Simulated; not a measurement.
# Cr2Te2, a composed functional: a self-consistent calculation at fixed positions

Program: an electronic-structure code (development build), plane waves with its own PAW datasets. The cell is a crystal's, with a point defect. It was generated, and needn't be a real material.

## Input

Lengths are in Å, energies in eV and positions fractional. Keys for the starting density, mixing and convergence are left out.

```yaml
crystal:
  lattice:
    - [3.990497, 0.046357, -0.038897]
    - [-1.955102, 3.403157, 0.024071]
    - [-0.060686, 0.008326, 6.42393]
  atoms:
    - { symbol: Cr, position: [0.982137, 0.032861, 0.971945], spin: 3.0 }
    - { symbol: Te, position: [0.980492, 0.004595, 0.482079] }
    - { symbol: Te, position: [0.341633, 0.694304, 0.252586] }
    - { symbol: Cr, position: [0.57154, 0.385202, 0.758177], spin: -3.0 }
kpoints:
  mp_grid: { grid: [3, 3, 2], shift: [0, 0, 0] }
magnetization:
  spin_polarized: true
scf:
  occupations: { method: fermi_dirac, width: 0.0505 }
hamiltonian:
  pseudopotentials: { kind: paw }
  xc:
    exchange: pbe
    correlation: pbe
    exx: { coeff: 0.221, omega: 0.118 }
basis:
  ecutwfc: 420
```

## Result

The hybrid ran on the mesh above. Its free energy and density were then corrected to a 5×5×3 mesh, by adding the change that a PBE run showed between the two meshes.

- Free energy: -20717.7432 eV per cell, -5179.4358 eV per atom (its zero depends on the PAW datasets)
- Valence electrons: 60
- k-points at the start of the run: 10
- Spin: collinear
- Total spin moment of the cell: about 0.0 μB

Electrons near each atom are the smooth valence density's integral over a sphere (radii in Å: Cr 1.40, Te 1.40). The spheres may overlap, only waves up to 11 Å⁻¹ are summed, and the values aren't ionic charges. The spin moments are the program's own, from other spheres that don't overlap.

| Atom | Electrons | Spin moment, μB |
|---|---|---|
| Cr 1 | 13.13 | 3.68 |
| Te 2 | 14.29 | 0.07 |
| Te 3 | 14.28 | -0.05 |
| Cr 4 | 13.13 | -3.69 |

Long-wave Fourier components of the smooth valence density, as its integral over the cell times exp(-iG·r), in electrons:

| h k l | d, Å | Re | Im |
|---|---|---|---|
| 0 0 1 | 6.423 | -0.92 | -0.62 |
| 1 0 0 | 3.483 | 5.62 | -1.96 |
| 0 1 0 | 3.426 | 9.13 | 0.67 |
| 1 -1 0 | 3.413 | 17.6 | 3.65 |
| 0 0 2 | 3.212 | -0.77 | 6.90 |
| 1 0 -1 | 3.082 | 11.8 | 2.99 |
| 1 0 1 | 3.042 | -12.5 | -2.55 |
| 1 -1 -1 | 3.037 | -16.0 | -9.00 |
| 0 1 1 | 3.026 | 14.9 | -5.41 |
| 0 1 -1 | 3.019 | -15.9 | 1.18 |
| 1 -1 1 | 2.992 | 15.6 | 10.8 |
| 1 0 -2 | 2.379 | 26.3 | 1.00 |
| 1 -1 -2 | 2.360 | 16.1 | 0.33 |
| 0 1 2 | 2.346 | 23.5 | 0.21 |

This state isn't known to be the ground state.
